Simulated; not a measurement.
# CaF2, PBE: a self-consistent calculation at fixed positions

Program: an electronic-structure code (development build), plane waves with its own PAW datasets. The cell is strained, with displaced atoms. It was generated, and needn't be a real material.

## Input

Lengths are in Å, energies in eV and positions fractional. Keys for the starting density, mixing and convergence are left out.

```yaml
crystal:
  lattice:
    - [-0.04681, 2.724908, 2.805435]
    - [2.898088, -0.172805, 2.93143]
    - [2.713159, 2.665973, 0.012124]
  atoms:
    - { symbol: Ca, position: [0.9873, 0.007063, 0.017234] }
    - { symbol: F, position: [0.258919, 0.25064, 0.225252] }
    - { symbol: F, position: [0.749872, 0.752601, 0.741171] }
kpoints:
  mp_grid: { grid: [6, 5, 6], shift: [0.5, 0.0, 0.0] }
magnetization:
  spin_polarized: false
scf:
  occupations: { method: fermi_dirac }
  lower_state_search: "off"
hamiltonian:
  pseudopotentials: { kind: paw }
  xc: pbe
basis:
  ecutwfc: 420
```

## Result

- Free energy: -3439.7025 eV per cell, -1146.5675 eV per atom (its zero depends on the PAW datasets)
- Energy extrapolated to zero smearing: -3439.7025 eV per cell
- Valence electrons: 24
- k-points at the start of the run: 90
- Spin: not polarised

Electrons near each atom are the smooth valence density's integral over a sphere (radii in Å: Ca 1.40, F 0.96). The spheres may overlap, only waves up to 11 Å⁻¹ are summed, and the values aren't ionic charges.

| Atom | Electrons |
|---|---|
| Ca 1 | 8.42 |
| F 2 | 6.72 |
| F 3 | 6.72 |

Long-wave Fourier components of the smooth valence density, as its integral over the cell times exp(-iG·r), in electrons:

| h k l | d, Å | Re | Im |
|---|---|---|---|
| 0 1 0 | 3.447 | 6.33 | -0.28 |
| 1 0 0 | 3.252 | 5.66 | 0.48 |
| 1 1 1 | 3.174 | 5.56 | -0.45 |
| 0 0 1 | 3.159 | 6.41 | -0.57 |
| 1 1 0 | 2.858 | -5.42 | 0.60 |
| 0 1 1 | 2.820 | -5.38 | -1.85 |
| 1 0 1 | 2.773 | -5.32 | -0.98 |
| 1 -1 0 | 2.062 | 12.0 | 0.32 |
| 1 2 1 | 2.055 | 11.9 | 0.04 |
| 0 1 -1 | 2.029 | 11.7 | -0.71 |
| 1 0 -1 | 1.963 | 11.1 | -0.39 |
| 2 1 1 | 1.954 | 11.2 | 0.34 |
| 1 1 2 | 1.902 | 10.6 | 0.70 |
| 1 2 0 | 1.772 | 3.02 | -0.03 |

This state isn't known to be the ground state.
